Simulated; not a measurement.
# SiC, r2SCAN: a self-consistent calculation at fixed positions

Program: an electronic-structure code (development build), plane waves with its own PAW datasets. The cell is strained, with displaced atoms. It was generated, and needn't be a real material.

## Input

Lengths are in Å, energies in eV and positions fractional. Keys for the starting density, mixing and convergence are left out.

```yaml
crystal:
  lattice:
    - [-0.06533, 2.19077, 2.128228]
    - [2.109729, -0.007845, 2.070742]
    - [2.137896, 2.161451, -0.036011]
  atoms:
    - { symbol: Si, position: [0.994762, 0.98347, 0.005327] }
    - { symbol: C, position: [0.242802, 0.250963, 0.262903] }
kpoints:
  mp_grid: { grid: [7, 7, 7], shift: [0.5, 0.0, 0.5] }
magnetization:
  spin_polarized: false
scf:
  occupations: { method: fermi_dirac }
  lower_state_search: "off"
hamiltonian:
  pseudopotentials: { kind: paw }
  xc: r2scan
basis:
  ecutwfc: 500
```

## Result

- Free energy: -891.2216 eV per cell, -445.6108 eV per atom (its zero depends on the PAW datasets)
- Energy extrapolated to zero smearing: -891.2216 eV per cell
- Valence electrons: 8
- k-points at the start of the run: 172
- Spin: not polarised

Electrons near each atom are the smooth valence density's integral over a sphere (radii in Å: Si 1.40, C 1.06). The spheres may overlap, only waves up to 11 Å⁻¹ are summed, and the values aren't ionic charges.

| Atom | Electrons |
|---|---|
| Si 1 | 4.70 |
| C 2 | 4.37 |

Long-wave Fourier components of the smooth valence density, as its integral over the cell times exp(-iG·r), in electrons:

| h k l | d, Å | Re | Im |
|---|---|---|---|
| 1 0 0 | 2.542 | 0.69 | -2.14 |
| 0 0 1 | 2.497 | 0.36 | -2.10 |
| 0 1 0 | 2.452 | 0.46 | -1.98 |
| 1 1 1 | 2.441 | 0.56 | 2.04 |
| 1 0 1 | 2.180 | -1.35 | 0.04 |
| 0 1 1 | 2.155 | -1.32 | 0.16 |
| 1 1 0 | 2.116 | -1.28 | -0.04 |
| 1 -1 0 | 1.545 | 0.33 | 0.05 |
| 1 0 -1 | 1.544 | 0.34 | 0.06 |
| 2 1 1 | 1.525 | 0.34 | -0.01 |
| 1 1 2 | 1.520 | 0.30 | -0.07 |
| 0 1 -1 | 1.511 | 0.26 | 0.00 |
| 1 2 1 | 1.478 | 0.22 | -0.06 |
| 2 0 1 | 1.325 | -0.21 | 0.15 |

This state isn't known to be the ground state.
